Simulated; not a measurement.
# In2O6B2, r2SCAN: a self-consistent calculation at fixed positions

Program: an electronic-structure code (development build), plane waves with its own PAW datasets. The cell is strained, with displaced atoms. It was generated, and needn't be a real material.

## Input

Lengths are in Å, energies in eV and positions fractional. Keys for the starting density, mixing and convergence are left out.

```yaml
crystal:
  lattice:
    - [2.387522, 4.074725, 0.035631]
    - [-2.34833, 4.052097, 0.009134]
    - [-2.333114, 1.370736, 5.05605]
  atoms:
    - { symbol: In, position: [0.023985, 0.971795, 0.02936] }
    - { symbol: In, position: [0.513215, 0.024906, 0.510631] }
    - { symbol: O, position: [0.934415, 0.816477, 0.735923] }
    - { symbol: O, position: [0.229045, 0.238203, 0.726306] }
    - { symbol: O, position: [0.528349, 0.49901, 0.787599] }
    - { symbol: O, position: [0.065527, 0.190849, 0.276779] }
    - { symbol: O, position: [0.738216, 0.808004, 0.271048] }
    - { symbol: O, position: [0.453214, 0.48082, 0.248625] }
    - { symbol: B, position: [0.216564, 0.513283, 0.752565] }
    - { symbol: B, position: [0.715138, 0.53552, 0.243191] }
kpoints:
  mp_grid: { grid: [5, 5, 4], shift: [0.0, 0.5, 0.5] }
magnetization:
  spin_polarized: false
scf:
  occupations: { method: fermi_dirac, width: 0.0328 }
  lower_state_search: "off"
hamiltonian:
  pseudopotentials: { kind: paw }
  xc: r2scan
basis:
  ecutwfc: 500
```

## Result

- Free energy: -14952.7741 eV per cell, -1495.2774 eV per atom (its zero depends on the PAW datasets)
- Energy extrapolated to zero smearing: -14952.7741 eV per cell
- Valence electrons: 68
- k-points at the start of the run: 50
- Spin: not polarised

Electrons near each atom are the smooth valence density's integral over a sphere (radii in Å: In 1.40, O 0.95, B 1.15). The spheres may overlap, only waves up to 11 Å⁻¹ are summed, and the values aren't ionic charges.

| Atom | Electrons |
|---|---|
| In 1 | 11.69 |
| In 2 | 12.32 |
| O 3 | 6.03 |
| O 4 | 6.02 |
| O 5 | 5.85 |
| O 6 | 5.82 |
| O 7 | 5.96 |
| O 8 | 6.05 |
| B 9 | 5.37 |
| B 10 | 4.53 |

Long-wave Fourier components of the smooth valence density, as the integral over the cell of the density times exp(-iG·r), in electrons:

| h k l | d, Å | Re | Im |
|---|---|---|---|
| 0 0 1 | 5.061 | -1.68 | -1.20 |
| 1 0 0 | 3.981 | -0.36 | -1.19 |
| 0 1 1 | 3.931 | -1.91 | 1.22 |
| 1 1 0 | 3.914 | -0.32 | 3.97 |
| 1 1 1 | 3.599 | 11.7 | -3.56 |
| 0 1 0 | 3.596 | 10.1 | -0.48 |
| 1 0 -1 | 3.591 | 8.29 | -1.01 |
| 1 0 1 | 2.809 | 16.7 | -1.65 |
| 0 1 2 | 2.772 | 18.4 | -4.33 |
| 1 1 -1 | 2.759 | 21.9 | 0.26 |
| 0 0 2 | 2.531 | -12.4 | -1.02 |
| 1 1 2 | 2.445 | 2.25 | 0.46 |
| 0 1 -1 | 2.440 | -1.95 | 3.96 |
| 1 0 -2 | 2.425 | 1.51 | 2.79 |

This state isn't known to be the ground state.
